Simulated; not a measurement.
# AgBi, PBE: a self-consistent calculation at fixed positions

Program: an electronic-structure code (development build), plane waves with its own PAW datasets. The cell is a known structure type with other elements put in, then strained and with its atoms displaced. It was generated, and needn't be a real material.

## Input

Lengths are in Å, energies in eV and positions fractional. Keys for the starting density, mixing and convergence are left out.

```yaml
crystal:
  lattice:
    - [-0.013919, 3.019579, 3.036792]
    - [3.028888, -0.067169, 3.090041]
    - [2.985981, 3.029921, -0.024261]
  atoms:
    - { symbol: Ag, position: [0.941918, 0.948913, 0.03975] }
    - { symbol: Bi, position: [0.516278, 0.51408, 0.499673] }
kpoints:
  mp_grid: { grid: [5, 5, 5], shift: [0.0, 0.5, 0.5] }
magnetization:
  spin_polarized: false
scf:
  occupations: { method: cold, width: 0.0143 }
  lower_state_search: "off"
hamiltonian:
  pseudopotentials: { kind: paw }
  xc: pbe
basis:
  ecutwfc: 420
```

## Result

- Free energy: -19986.4535 eV per cell, -9993.2267 eV per atom (its zero depends on the PAW datasets)
- Energy extrapolated to zero smearing: -19986.4535 eV per cell
- Valence electrons: 34
- k-points at the start of the run: 63
- Spin: not polarised

Electrons near each atom are the smooth valence density's integral over a sphere (radii in Å: Ag 1.40, Bi 1.40). The spheres may overlap, only waves up to 11 Å⁻¹ are summed, and the values aren't ionic charges.

| Atom | Electrons |
|---|---|
| Ag 1 | 18.04 |
| Bi 2 | 12.77 |

Long-wave Fourier components of the smooth valence density, as its integral over the cell times exp(-iG·r), in electrons:

| h k l | d, Å | Re | Im |
|---|---|---|---|
| 0 1 0 | 3.583 | 4.12 | 5.28 |
| 0 0 1 | 3.516 | 4.38 | -3.48 |
| 1 0 0 | 3.502 | 3.93 | 5.92 |
| 1 1 1 | 3.480 | 3.66 | 7.59 |
| 1 1 0 | 3.075 | 17.8 | 6.65 |
| 1 0 1 | 3.057 | 20.6 | 0.68 |
| 0 1 1 | 3.014 | 20.4 | 0.23 |
| 0 1 -1 | 2.196 | 13.0 | 4.64 |
| 1 -1 0 | 2.167 | 14.3 | 0.33 |
| 1 2 1 | 2.162 | 11.5 | 4.98 |
| 1 0 -1 | 2.143 | 12.4 | 4.77 |
| 2 1 1 | 2.141 | 11.1 | 5.16 |
| 1 1 2 | 2.127 | 13.7 | 0.77 |
| 1 2 0 | 1.871 | 0.36 | 7.46 |

This state isn't known to be the ground state.
